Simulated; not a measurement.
# P2Sr2Ag2, PBE: a self-consistent calculation at fixed positions

Program: an electronic-structure code (development build), plane waves with its own PAW datasets. The cell is a slab in vacuum. It was generated, and needn't be a real material.

## Input

Lengths are in Å, energies in eV and positions fractional. Keys for the starting density, mixing and convergence are left out.

```yaml
crystal:
  lattice:
    - [7.520484, 0.0, 0.0]
    - [-3.885646, -8.486378, 0.0]
    - [0.0, 0.0, 20.03211507]
  atoms:
    - { symbol: P, position: [0.971445, 0.201712, 0.50740745] }
    - { symbol: P, position: [0.395627, 0.750921, 0.45706748] }
    - { symbol: Sr, position: [0.195803, 0.984705, 0.47832951] }
    - { symbol: Sr, position: [0.447587, 0.434829, 0.54293252] }
    - { symbol: Ag, position: [0.738026, 0.705849, 0.4643744] }
    - { symbol: Ag, position: [0.640927, 0.216449, 0.52584561] }
kpoints:
  mp_grid: { grid: [3, 2, 1], shift: [0.5, 0.0, 0.0] }
magnetization:
  spin_polarized: false
scf:
  occupations: { method: fermi_dirac }
hamiltonian:
  pseudopotentials: { kind: paw }
  xc: pbe
basis:
  ecutwfc: 420
efield:
  axis: 3
  dipole_correction: true
```

## Result

- Free energy: -23776.1953 eV per cell, -3962.6992 eV per atom (its zero depends on the PAW datasets)
- Energy extrapolated to zero smearing: -23776.0265 eV per cell
- Valence electrons: 68
- k-points at the start of the run: 4
- Spin: not polarised

Electrons near each atom are the smooth valence density's integral over a sphere (radii in Å: P 1.39, Sr 1.40, Ag 1.40). The spheres may overlap, only waves up to 11 Å⁻¹ are summed, and the values aren't ionic charges.

| Atom | Electrons |
|---|---|
| P 1 | 4.06 |
| P 2 | 3.97 |
| Sr 3 | 7.95 |
| Sr 4 | 7.96 |
| Ag 5 | 17.90 |
| Ag 6 | 17.97 |

Long-wave Fourier components of the smooth valence density, as the integral over the cell of the density times exp(-iG·r), in electrons:

| h k l | d, Å | Re | Im |
|---|---|---|---|
| 0 0 1 | 20.032 | -65.6 | -1.03 |
| 0 0 2 | 10.016 | 58.9 | 1.86 |
| 0 1 0 | 8.486 | 0.96 | -2.79 |
| 0 1 1 | 7.814 | 7.88 | 1.72 |
| 0 1 -1 | 7.814 | -10.2 | 4.24 |
| 1 -1 0 | 6.913 | 9.25 | -12.1 |
| 1 0 0 | 6.838 | -16.4 | 18.9 |
| 0 0 3 | 6.677 | -49.1 | -2.38 |
| 1 -1 1 | 6.535 | -8.34 | 8.17 |
| 1 -1 -1 | 6.535 | -9.15 | 15.6 |
| 0 1 2 | 6.475 | -15.2 | -1.18 |
| 0 1 -2 | 6.475 | 18.7 | -5.78 |
| 1 0 1 | 6.471 | 16.3 | -21.1 |
| 1 0 -1 | 6.471 | 15.1 | -15.8 |

This state isn't known to be the ground state.
